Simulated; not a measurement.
# PdF6Zn, PBE with spin-orbit coupling: a self-consistent calculation at fixed positions

Program: an electronic-structure code (development build), plane waves with its own PAW datasets. The cell is a known structure type with other elements put in, at an estimated volume. It was generated, and needn't be a real material.

## Input

Lengths are in Å, energies in eV and positions fractional. Keys for the starting density, mixing and convergence are left out.

```yaml
crystal:
  lattice:
    - [2.51163, 4.350264, 0.0]
    - [-2.51163, 4.350264, 0.0]
    - [0.0, -2.900176, 4.646687]
  atoms:
    - { symbol: Pd, position: [0.0, 0.0, 0.0], spin: 1, spin_axis: [0.0, -0.52947, 0.84833] }
    - { symbol: F, position: [0.234, 0.644, 0.745] }
    - { symbol: F, position: [0.867, 0.234, 0.745] }
    - { symbol: F, position: [0.644, 0.867, 0.745] }
    - { symbol: F, position: [0.766, 0.356, 0.255] }
    - { symbol: F, position: [0.133, 0.766, 0.255] }
    - { symbol: F, position: [0.356, 0.133, 0.255] }
    - { symbol: Zn, position: [0.5, 0.5, 0.5] }
kpoints:
  mp_grid: { grid: [4, 4, 4], shift: [0.0, 0.0, 0.5] }
magnetization:
  noncollinear: true
  spin_orbit: true
scf:
  occupations: { method: fermi_dirac, width: 0.1008 }
hamiltonian:
  pseudopotentials: { kind: paw_fr }
  xc: pbe
basis:
  ecutwfc: 420
```

## Result

- Free energy: -15140.6886 eV per cell, -1892.5861 eV per atom (its zero depends on the PAW datasets)
- Energy extrapolated to zero smearing: -15140.6885 eV per cell
- Valence electrons: 72
- k-points at the start of the run: 32
- Spin: spinor wavefunctions, with every site's spin moment under 0.01 μB

Electrons near each atom are the smooth valence density's integral over a sphere (radii in Å: Pd 1.40, F 0.96, Zn 1.40). The spheres may overlap, only waves up to 11 Å⁻¹ are summed, and the values aren't ionic charges.

| Atom | Electrons |
|---|---|
| Pd 1 | 18.14 |
| F 2 | 6.72 |
| F 3 | 6.72 |
| F 4 | 6.72 |
| F 5 | 6.72 |
| F 6 | 6.72 |
| F 7 | 6.72 |
| Zn 8 | 11.81 |

Long-wave Fourier components of the smooth valence density, as its integral over the cell times exp(-iG·r), in electrons:

| h k l | d, Å | Re | Im |
|---|---|---|---|
| 0 0 1 | 4.647 | 3.30 | 0.00 |
| 0 1 0 | 4.153 | 6.06 | 0.00 |
| 1 0 0 | 4.153 | 6.06 | 0.00 |
| 1 1 -1 | 4.153 | 6.06 | 0.00 |
| 0 1 -1 | 3.690 | 28.2 | 0.00 |
| 1 0 -1 | 3.690 | 28.2 | 0.00 |
| 1 1 0 | 3.690 | 28.2 | 0.00 |
| 0 1 1 | 2.720 | 12.8 | 0.00 |
| 1 0 1 | 2.720 | 12.8 | 0.00 |
| 1 1 -2 | 2.720 | 12.8 | 0.00 |
| 1 -1 0 | 2.512 | 4.18 | 0.00 |
| 1 2 -1 | 2.512 | 4.18 | 0.00 |
| 2 1 -1 | 2.512 | 4.18 | 0.00 |
| 0 1 -2 | 2.347 | 0.09 | 0.00 |

This state isn't known to be the ground state.
